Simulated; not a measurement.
# Cd3F3La3, a composed functional: a self-consistent calculation at fixed positions

Program: an electronic-structure code (development build), plane waves with its own PAW datasets. The cell is a known structure type with other elements put in, at an estimated volume. It was generated, and needn't be a real material.

## Input

Lengths are in Å, energies in eV and positions fractional. Keys for the starting density, mixing and convergence are left out.

```yaml
crystal:
  lattice:
    - [3.810908, 6.600684, 0.0]
    - [-3.810908, 6.600684, 0.0]
    - [0.0, 0.0, 4.031942]
  atoms:
    - { symbol: Cd, position: [0.75076, 0.24924, 0.5] }
    - { symbol: Cd, position: [0.24924, 0.0, 0.5] }
    - { symbol: Cd, position: [0.0, 0.75076, 0.5] }
    - { symbol: F, position: [0.0, 0.0, 0.0] }
    - { symbol: La, position: [0.40929, 0.59071, 0.0] }
    - { symbol: La, position: [0.59071, 0.0, 0.0] }
    - { symbol: La, position: [0.0, 0.40929, 0.0] }
    - { symbol: F, position: [0.6667, 0.6666, 0.5] }
    - { symbol: F, position: [0.3333, 0.3334, 0.5] }
kpoints:
  mp_grid: { grid: [2, 2, 3], shift: [0, 0, 0] }
magnetization:
  spin_polarized: false
scf:
  occupations: { method: methfessel_paxton, width: 0.0264 }
hamiltonian:
  pseudopotentials: { kind: paw }
  xc:
    exchange: pbe
    correlation: pbe
    exx: [{ coeff: 0.153, omega: 1.043 }, { coeff: 0.115 }]
basis:
  ecutwfc: 420
```

## Result

The hybrid ran on the mesh above. Its free energy and density were then corrected to a 3×3×5 mesh, by adding the change that a PBE run showed between the two meshes.

- Free energy: -45952.3632 eV per cell, -5105.8181 eV per atom (its zero depends on the PAW datasets)
- Valence electrons: 114
- k-points at the start of the run: 6
- Spin: not polarised

Electrons near each atom are the smooth valence density's integral over a sphere (radii in Å: Cd 1.40, F 0.96, La 1.40). The spheres may overlap, only waves up to 11 Å⁻¹ are summed, and the values aren't ionic charges.

| Atom | Electrons |
|---|---|
| Cd 1 | 18.76 |
| Cd 2 | 18.76 |
| Cd 3 | 18.76 |
| F 4 | 6.65 |
| La 5 | 8.12 |
| La 6 | 8.12 |
| La 7 | 8.12 |
| F 8 | 6.64 |
| F 9 | 6.64 |

Long-wave Fourier components of the smooth valence density, as its integral over the cell times exp(-iG·r), in electrons:

| h k l | d, Å | Re | Im |
|---|---|---|---|
| 0 1 0 | 6.601 | 12.6 | 0.00 |
| 1 1 0 | 6.601 | 12.6 | -0.01 |
| 1 0 0 | 6.601 | 12.6 | -0.01 |
| 0 0 1 | 4.032 | -35.8 | 0.00 |
| 1 2 0 | 3.811 | -4.41 | -19.8 |
| 1 -1 0 | 3.811 | -4.41 | -19.8 |
| 2 1 0 | 3.811 | -4.40 | 19.8 |
| 0 1 1 | 3.441 | -6.30 | 0.00 |
| 0 1 -1 | 3.441 | -6.30 | 0.00 |
| 1 0 1 | 3.441 | -6.31 | 0.02 |
| 1 0 -1 | 3.441 | -6.31 | 0.02 |
| 1 1 1 | 3.441 | -6.31 | 0.02 |
| 1 1 -1 | 3.441 | -6.31 | 0.02 |
| 0 2 0 | 3.300 | -6.01 | 0.00 |

This state isn't known to be the ground state.
